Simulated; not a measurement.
# ScInAg2, r2SCAN with spin-orbit coupling: a self-consistent calculation at fixed positions

Program: an electronic-structure code (development build), plane waves with its own PAW datasets. The cell is strained, with displaced atoms. It was generated, and needn't be a real material.

## Input

Lengths are in Å, energies in eV and positions fractional. Keys for the starting density, mixing and convergence are left out.

```yaml
crystal:
  lattice:
    - [-0.06588, 3.275394, 3.197196]
    - [3.263647, -0.05557, 3.186886]
    - [3.261638, 3.263076, -0.053561]
  atoms:
    - { symbol: Sc, position: [0.569842, 0.47795, 0.449795] }
    - { symbol: In, position: [0.97072, 0.96869, 0.044406] }
    - { symbol: Ag, position: [0.23723, 0.20367, 0.280174] }
    - { symbol: Ag, position: [0.781833, 0.79863, 0.656855] }
kpoints:
  mp_grid: { grid: [5, 5, 5], shift: [0.0, 0.5, 0.5] }
magnetization:
  noncollinear: true
  spin_orbit: true
scf:
  occupations: { method: fermi_dirac }
hamiltonian:
  pseudopotentials: { kind: paw_fr }
  xc: r2scan
basis:
  ecutwfc: 500
```

## Result

- Free energy: -22934.3740 eV per cell, -5733.5935 eV per atom (its zero depends on the PAW datasets)
- Energy extrapolated to zero smearing: -22934.3483 eV per cell
- Valence electrons: 62
- k-points at the start of the run: 63
- Spin: spinor wavefunctions, with every site's spin moment under 0.01 μB

Electrons near each atom are the smooth valence density's integral over a sphere (radii in Å: Sc 1.40, In 1.40, Ag 1.40). The spheres may overlap, only waves up to 11 Å⁻¹ are summed, and the values aren't ionic charges.

| Atom | Electrons |
|---|---|
| Sc 1 | 9.71 |
| In 2 | 11.84 |
| Ag 3 | 18.37 |
| Ag 4 | 18.48 |

Long-wave Fourier components of the smooth valence density, as the integral over the cell of the density times exp(-iG·r), in electrons:

| h k l | d, Å | Re | Im |
|---|---|---|---|
| 1 0 0 | 3.809 | 6.21 | 4.64 |
| 0 1 0 | 3.793 | 10.0 | 0.66 |
| 0 0 1 | 3.792 | -9.22 | -7.02 |
| 1 1 1 | 3.708 | 0.03 | 0.62 |
| 1 0 1 | 3.296 | -10.9 | -5.24 |
| 0 1 1 | 3.295 | -12.1 | -2.75 |
| 1 1 0 | 3.218 | -10.2 | 2.61 |
| 1 -1 0 | 2.355 | 30.0 | -3.80 |
| 1 0 -1 | 2.325 | 25.4 | -5.20 |
| 0 1 -1 | 2.318 | 25.0 | -1.39 |
| 1 1 2 | 2.306 | 28.0 | 6.64 |
| 2 1 1 | 2.287 | 29.0 | 1.00 |
| 1 2 1 | 2.280 | 28.3 | 4.64 |
| 1 -1 -1 | 2.002 | -1.70 | 5.39 |

This state isn't known to be the ground state.
